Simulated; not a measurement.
# Ca2Al4, a composed functional: a self-consistent calculation at fixed positions

Program: an electronic-structure code (development build), plane waves with its own PAW datasets. The cell matches entry 1010450 of the Crystallography Open Database, at 1.033 times its volume per atom.

## Input

Lengths are in Å, energies in eV and positions fractional. Keys for the starting density, mixing and convergence are left out.

```yaml
crystal:
  lattice:
    - [0.0, 4.053827, 4.053827]
    - [4.053827, 0.0, 4.053827]
    - [4.053827, 4.053827, 0.0]
  atoms:
    - { symbol: Ca, position: [0.125, 0.125, 0.125] }
    - { symbol: Ca, position: [0.875, 0.875, 0.875] }
    - { symbol: Al, position: [0.5, 0.5, 0.5] }
    - { symbol: Al, position: [0.0, 0.5, 0.5] }
    - { symbol: Al, position: [0.5, 0.5, 0.0] }
    - { symbol: Al, position: [0.5, 0.0, 0.5] }
kpoints:
  mp_grid: { grid: [2, 2, 2], shift: [0, 0, 0] }
magnetization:
  spin_polarized: false
scf:
  occupations: { method: fermi_dirac }
hamiltonian:
  pseudopotentials: { kind: paw }
  xc: { exchange: pbesol, correlation: pbesol, exx: { coeff: 0.216 } }
basis:
  ecutwfc: 420
```

## Result

The hybrid ran on the mesh above. Its free energy and density were then corrected to a 4×4×4 mesh, by adding the change that a PBEsol run showed between the two meshes.

- Free energy: -5715.2518 eV per cell, -952.5420 eV per atom (its zero depends on the PAW datasets)
- Valence electrons: 32
- k-points at the start of the run: 3
- Spin: not polarised

Electrons near each atom are the smooth valence density's integral over a sphere (radii in Å: Ca 1.40, Al 1.40). The spheres may overlap, only waves up to 11 Å⁻¹ are summed, and the values aren't ionic charges.

| Atom | Electrons |
|---|---|
| Ca 1 | 8.46 |
| Ca 2 | 8.46 |
| Al 3 | 1.97 |
| Al 4 | 1.97 |
| Al 5 | 1.97 |
| Al 6 | 1.97 |

Long-wave Fourier components of the smooth valence density, as its integral over the cell times exp(-iG·r), in electrons:

| h k l | d, Å | Re | Im |
|---|---|---|---|
| 0 0 1 | 4.681 | 7.48 | 0.00 |
| 0 1 0 | 4.681 | 7.48 | 0.00 |
| 1 0 0 | 4.681 | 7.48 | 0.00 |
| 1 1 1 | 4.681 | -7.48 | 0.00 |
| 0 1 -1 | 2.866 | 10.7 | 0.00 |
| 1 0 -1 | 2.866 | 10.7 | 0.00 |
| 1 1 2 | 2.866 | -10.7 | 0.00 |
| 1 2 1 | 2.866 | -10.7 | 0.00 |
| 1 -1 0 | 2.866 | 10.7 | 0.00 |
| 2 1 1 | 2.866 | -10.7 | 0.00 |
| 0 1 2 | 2.445 | -6.63 | 0.00 |
| 0 2 1 | 2.445 | -6.63 | 0.00 |
| 1 0 2 | 2.445 | -6.63 | 0.00 |
| 1 1 -1 | 2.445 | 6.63 | 0.00 |

This state isn't known to be the ground state.
